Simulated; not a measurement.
# EuW6S8, r2SCAN: a self-consistent calculation at fixed positions

Program: an electronic-structure code (development build), plane waves with its own PAW datasets. The cell is a known structure type with other elements put in, then strained and with its atoms displaced. It was generated, and needn't be a real material.

## Input

Lengths are in Å, energies in eV and positions fractional. Keys for the starting density, mixing and convergence are left out.

```yaml
crystal:
  lattice:
    - [6.728248, 0.011906, -0.000203]
    - [0.151752, 6.578025, 0.044174]
    - [0.139888, 0.178349, 6.663044]
  atoms:
    - { symbol: Eu, position: [0.981118, 0.032344, 0.054927] }
    - { symbol: W, position: [0.200681, 0.540324, 0.47209] }
    - { symbol: W, position: [0.471099, 0.221616, 0.542297] }
    - { symbol: W, position: [0.606331, 0.430445, 0.155735] }
    - { symbol: W, position: [0.816487, 0.428367, 0.600969] }
    - { symbol: W, position: [0.601508, 0.814284, 0.462755] }
    - { symbol: W, position: [0.410875, 0.564108, 0.777281] }
    - { symbol: S, position: [0.159676, 0.361055, 0.745939] }
    - { symbol: S, position: [0.753357, 0.140239, 0.433909] }
    - { symbol: S, position: [0.428364, 0.808463, 0.116083] }
    - { symbol: S, position: [0.92169, 0.573807, 0.257115] }
    - { symbol: S, position: [0.210853, 0.891855, 0.569611] }
    - { symbol: S, position: [0.588032, 0.25168, 0.910006] }
    - { symbol: S, position: [0.278705, 0.257339, 0.227757] }
    - { symbol: S, position: [0.770704, 0.748812, 0.761561] }
kpoints:
  mp_grid: { grid: [3, 3, 3], shift: [0.5, 0.0, 0.5] }
magnetization:
  spin_polarized: false
scf:
  occupations: { method: fermi_dirac, width: 0.0212 }
  lower_state_search: standard
hamiltonian:
  pseudopotentials: { kind: paw }
  xc: r2scan
basis:
  ecutwfc: 500
```

## Result

- Free energy: -78404.5142 eV per cell, -5226.9676 eV per atom (its zero depends on the PAW datasets)
- Energy extrapolated to zero smearing: -78404.5035 eV per cell
- Valence electrons: 149
- k-points at the start of the run: 14
- Spin: not polarised

Electrons near each atom are the smooth valence density's integral over a sphere (radii in Å: Eu 1.40, W 1.40, S 1.32). The spheres may overlap, only waves up to 11 Å⁻¹ are summed, and the values aren't ionic charges.

| Atom | Electrons |
|---|---|
| Eu 1 | 14.62 |
| W 2 | 12.88 |
| W 3 | 12.85 |
| W 4 | 12.64 |
| W 5 | 12.60 |
| W 6 | 12.37 |
| W 7 | 12.67 |
| S 8 | 5.98 |
| S 9 | 6.07 |
| S 10 | 5.24 |
| S 11 | 5.51 |
| S 12 | 5.32 |
| S 13 | 5.88 |
| S 14 | 5.49 |
| S 15 | 5.53 |

Long-wave Fourier components of the smooth valence density, as its integral over the cell times exp(-iG·r), in electrons:

| h k l | d, Å | Re | Im |
|---|---|---|---|
| 1 0 0 | 6.725 | -18.9 | 6.12 |
| 0 0 1 | 6.662 | -23.0 | 1.86 |
| 0 1 0 | 6.574 | -22.5 | -8.93 |
| 1 0 1 | 4.781 | 14.4 | -2.14 |
| 0 1 1 | 4.760 | 11.2 | -12.7 |
| 1 1 0 | 4.759 | 12.9 | 4.10 |
| 1 0 -1 | 4.686 | 6.17 | 6.25 |
| 1 -1 0 | 4.645 | 8.71 | 2.71 |
| 0 1 -1 | 4.603 | 14.0 | 6.85 |
| 1 1 1 | 3.945 | 22.6 | -7.84 |
| 1 -1 -1 | 3.828 | 27.3 | -1.30 |
| 1 1 -1 | 3.804 | 26.6 | -7.13 |
| 1 -1 1 | 3.793 | 18.3 | -3.73 |
| 2 0 0 | 3.362 | 5.70 | -1.76 |

This state isn't known to be the ground state.
